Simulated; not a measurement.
# CsPd2Si2, PBE: a self-consistent calculation at fixed positions

Program: an electronic-structure code (development build), plane waves with its own PAW datasets. The cell is a known structure type with other elements put in, at an estimated volume. It was generated, and needn't be a real material.

## Input

Lengths are in Å, energies in eV and positions fractional. Keys for the starting density, mixing and convergence are left out.

```yaml
crystal:
  lattice:
    - [0.0, 4.467873, 0.0]
    - [4.467873, 0.0, 0.0]
    - [2.233937, 2.233937, -5.255342]
  atoms:
    - { symbol: Cs, position: [0.0, 0.0, 0.0] }
    - { symbol: Pd, position: [0.75, 0.25, 0.5] }
    - { symbol: Pd, position: [0.25, 0.75, 0.5] }
    - { symbol: Si, position: [0.375, 0.375, 0.25] }
    - { symbol: Si, position: [0.625, 0.625, 0.75] }
kpoints:
  mp_grid: { grid: [5, 5, 4], shift: [0.5, 0.5, 0.5] }
magnetization:
  spin_polarized: false
scf:
  occupations: { method: cold, width: 0.0652 }
  lower_state_search: "off"
hamiltonian:
  pseudopotentials: { kind: paw }
  xc: pbe
basis:
  ecutwfc: 420
```

## Result

- Free energy: -20888.4051 eV per cell, -4177.6810 eV per atom (its zero depends on the PAW datasets)
- Energy extrapolated to zero smearing: -20888.4043 eV per cell
- Valence electrons: 53
- k-points at the start of the run: 30
- Spin: not polarised

Electrons near each atom are the smooth valence density's integral over a sphere (radii in Å: Cs 1.40, Pd 1.40, Si 1.40). The spheres may overlap, only waves up to 11 Å⁻¹ are summed, and the values aren't ionic charges.

| Atom | Electrons |
|---|---|
| Cs 1 | 6.78 |
| Pd 2 | 17.26 |
| Pd 3 | 17.26 |
| Si 4 | 3.21 |
| Si 5 | 3.21 |

Long-wave Fourier components of the smooth valence density, as its integral over the cell times exp(-iG·r), in electrons:

| h k l | d, Å | Re | Im |
|---|---|---|---|
| 0 0 1 | 5.255 | -24.9 | 0.00 |
| 0 1 0 | 4.112 | 2.04 | 0.00 |
| 1 0 0 | 4.112 | 2.04 | 0.00 |
| 0 1 1 | 4.112 | 2.04 | 0.00 |
| 1 0 1 | 4.112 | 2.04 | 0.00 |
| 1 -1 0 | 3.159 | -18.5 | 0.00 |
| 1 1 1 | 3.159 | -18.5 | 0.00 |
| 0 1 2 | 2.757 | 3.54 | 0.00 |
| 0 1 -1 | 2.757 | 3.54 | 0.00 |
| 1 0 2 | 2.757 | 3.54 | 0.00 |
| 1 0 -1 | 2.757 | 3.54 | 0.00 |
| 1 -1 1 | 2.708 | 23.6 | 0.00 |
| 1 -1 -1 | 2.708 | 23.6 | 0.00 |
| 1 1 0 | 2.708 | 23.6 | 0.00 |

This state isn't known to be the ground state.
